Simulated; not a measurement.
# Ca4Ge8Be7, r2SCAN: a self-consistent calculation at fixed positions

Program: an electronic-structure code (development build), plane waves with its own PAW datasets. The cell is a crystal's, with a point defect. It was generated, and needn't be a real material.

## Input

Lengths are in Å, energies in eV and positions fractional. Keys for the starting density, mixing and convergence are left out.

```yaml
crystal:
  lattice:
    - [1.957289, 1.940524, 4.994453]
    - [7.82779, 0.064792, -0.024868]
    - [2.021398, 5.817076, -5.017826]
  atoms:
    - { symbol: Ca, position: [0.021486, 0.999695, 0.99352] }
    - { symbol: Ca, position: [0.992359, 0.502642, 0.995505] }
    - { symbol: Ca, position: [0.50732, 0.249179, 0.497458] }
    - { symbol: Ca, position: [0.479747, 0.743427, 0.500799] }
    - { symbol: Ge, position: [0.107189, 0.131618, 0.311656] }
    - { symbol: Ge, position: [0.090191, 0.662393, 0.305813] }
    - { symbol: Ge, position: [0.602176, 0.395816, 0.822995] }
    - { symbol: Ge, position: [0.582472, 0.886067, 0.829764] }
    - { symbol: Ge, position: [0.412399, 0.09948, 0.210938] }
    - { symbol: Ge, position: [0.44106, 0.583458, 0.216101] }
    - { symbol: Ge, position: [0.900536, 0.337773, 0.693897] }
    - { symbol: Ge, position: [0.900465, 0.850554, 0.700502] }
    - { symbol: Be, position: [0.151191, 0.069278, 0.620582] }
    - { symbol: Be, position: [0.121123, 0.576811, 0.61336] }
    - { symbol: Be, position: [0.597913, 0.325669, 0.115412] }
    - { symbol: Be, position: [0.628921, 0.82183, 0.117806] }
    - { symbol: Be, position: [0.386717, 0.192909, 0.860163] }
    - { symbol: Be, position: [0.884606, 0.434344, 0.371453] }
    - { symbol: Be, position: [0.884149, 0.935439, 0.369014] }
kpoints:
  mp_grid: { grid: [4, 3, 3], shift: [0.0, 0.0, 0.5] }
magnetization:
  spin_polarized: false
scf:
  occupations: { method: gaussian, width: 0.1147 }
  lower_state_search: "off"
hamiltonian:
  pseudopotentials: { kind: paw }
  xc: r2scan
basis:
  ecutwfc: 500
```

## Result

- Free energy: -42364.4455 eV per cell, -2229.7077 eV per atom (its zero depends on the PAW datasets)
- Energy extrapolated to zero smearing: -42364.4365 eV per cell
- Valence electrons: 166
- k-points at the start of the run: 19
- Spin: not polarised

Electrons near each atom are the smooth valence density's integral over a sphere (radii in Å: Ca 1.40, Ge 1.40, Be 1.31). The spheres may overlap, only waves up to 11 Å⁻¹ are summed, and the values aren't ionic charges.

| Atom | Electrons |
|---|---|
| Ca 1 | 8.60 |
| Ca 2 | 8.59 |
| Ca 3 | 8.61 |
| Ca 4 | 8.62 |
| Ge 5 | 13.65 |
| Ge 6 | 13.48 |
| Ge 7 | 13.47 |
| Ge 8 | 13.39 |
| Ge 9 | 13.59 |
| Ge 10 | 13.41 |
| Ge 11 | 13.43 |
| Ge 12 | 13.24 |
| Be 13 | 1.86 |
| Be 14 | 1.77 |
| Be 15 | 1.84 |
| Be 16 | 1.95 |
| Be 17 | 1.81 |
| Be 18 | 1.84 |
| Be 19 | 1.88 |

Long-wave Fourier components of the smooth valence density, as its integral over the cell times exp(-iG·r), in electrons:

| h k l | d, Å | Re | Im |
|---|---|---|---|
| 0 0 1 | 7.213 | -1.09 | -2.41 |
| 0 1 0 | 6.839 | 1.87 | -0.71 |
| 0 1 1 | 6.237 | 1.38 | -0.33 |
| 1 1 0 | 5.264 | 2.41 | -3.55 |
| 1 0 0 | 5.042 | -1.93 | 1.91 |
| 1 0 -1 | 5.003 | 42.8 | 0.74 |
| 1 1 -1 | 4.402 | -4.44 | -0.91 |
| 0 1 -1 | 4.245 | -1.18 | 0.18 |
| 1 1 1 | 4.116 | -2.46 | -1.41 |
| 0 1 2 | 3.821 | -2.28 | 1.37 |
| 1 -1 -1 | 3.751 | 4.97 | 1.89 |
| 0 2 1 | 3.652 | -40.4 | 0.92 |
| 1 2 0 | 3.637 | -41.0 | -3.82 |
| 0 0 2 | 3.606 | -38.2 | 9.57 |

This state isn't known to be the ground state.
